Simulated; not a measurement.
# CaTiO3, a composed functional: a self-consistent calculation at fixed positions

Program: an electronic-structure code (development build), plane waves with its own PAW datasets. The cell is strained, with displaced atoms. It was generated, and needn't be a real material.

## Input

Lengths are in Å, energies in eV and positions fractional. Keys for the starting density, mixing and convergence are left out.

```yaml
crystal:
  lattice:
    - [4.039634, -0.019289, 0.053108]
    - [-0.019289, 3.930848, -0.011789]
    - [0.053108, -0.011789, 3.87323]
  atoms:
    - { symbol: Ca, position: [0.007253, 0.000177, 0.990234] }
    - { symbol: Ti, position: [0.498639, 0.5056, 0.503118], spin: 1.0 }
    - { symbol: O, position: [0.993747, 0.504217, 0.499304] }
    - { symbol: O, position: [0.508512, 0.991446, 0.504086] }
    - { symbol: O, position: [0.494001, 0.499717, 0.011055] }
kpoints:
  mp_grid: { grid: [3, 3, 3], shift: [0, 0, 0] }
magnetization:
  spin_polarized: true
scf:
  occupations: { method: cold, width: 0.1811 }
hamiltonian:
  pseudopotentials: { kind: paw }
  xc:
    exchange: hjs_pbesol
    correlation: pbesol
    exx: { coeff: 0.203, omega: 0.251 }
basis:
  ecutwfc: 420
```

## Result

The hybrid ran on the mesh above. Its free energy and density were then corrected to a 5×5×5 mesh, by adding the change that a PBEsol run showed between the two meshes.

- Free energy: -5974.4358 eV per cell, -1194.8872 eV per atom (its zero depends on the PAW datasets)
- Valence electrons: 40
- k-points at the start of the run: 14
- Spin: collinear, with every site's spin moment under 0.01 μB

Electrons near each atom are the smooth valence density's integral over a sphere (radii in Å: Ca 1.40, Ti 1.40, O 0.95). The spheres may overlap, only waves up to 11 Å⁻¹ are summed, and the values aren't ionic charges.

| Atom | Electrons |
|---|---|
| Ca 1 | 8.27 |
| Ti 2 | 11.85 |
| O 3 | 5.69 |
| O 4 | 5.73 |
| O 5 | 5.74 |

Long-wave Fourier components of the smooth valence density, as the integral over the cell of the density times exp(-iG·r), in electrons:

| h k l | d, Å | Re | Im |
|---|---|---|---|
| 1 0 0 | 4.038 | -6.98 | -0.10 |
| 0 1 0 | 3.931 | -6.93 | 0.71 |
| 0 0 1 | 3.872 | -6.91 | 0.33 |
| 1 0 1 | 2.833 | 7.68 | -0.39 |
| 1 -1 0 | 2.830 | 7.70 | 0.40 |
| 1 1 0 | 2.803 | 7.60 | -0.32 |
| 0 1 -1 | 2.767 | 7.53 | -1.23 |
| 1 0 -1 | 2.758 | 7.50 | -1.11 |
| 0 1 1 | 2.750 | 7.47 | 0.02 |
| 1 -1 1 | 2.310 | 9.58 | -0.42 |
| 1 1 1 | 2.287 | 9.50 | 0.19 |
| 1 -1 -1 | 2.260 | 9.31 | -0.49 |
| 1 1 -1 | 2.255 | 9.28 | 0.11 |
| 2 0 0 | 2.019 | 17.6 | -0.10 |

This state isn't known to be the ground state. A hybrid can settle in a wrong state on a partly filled d or f shell, so these values are doubtful.
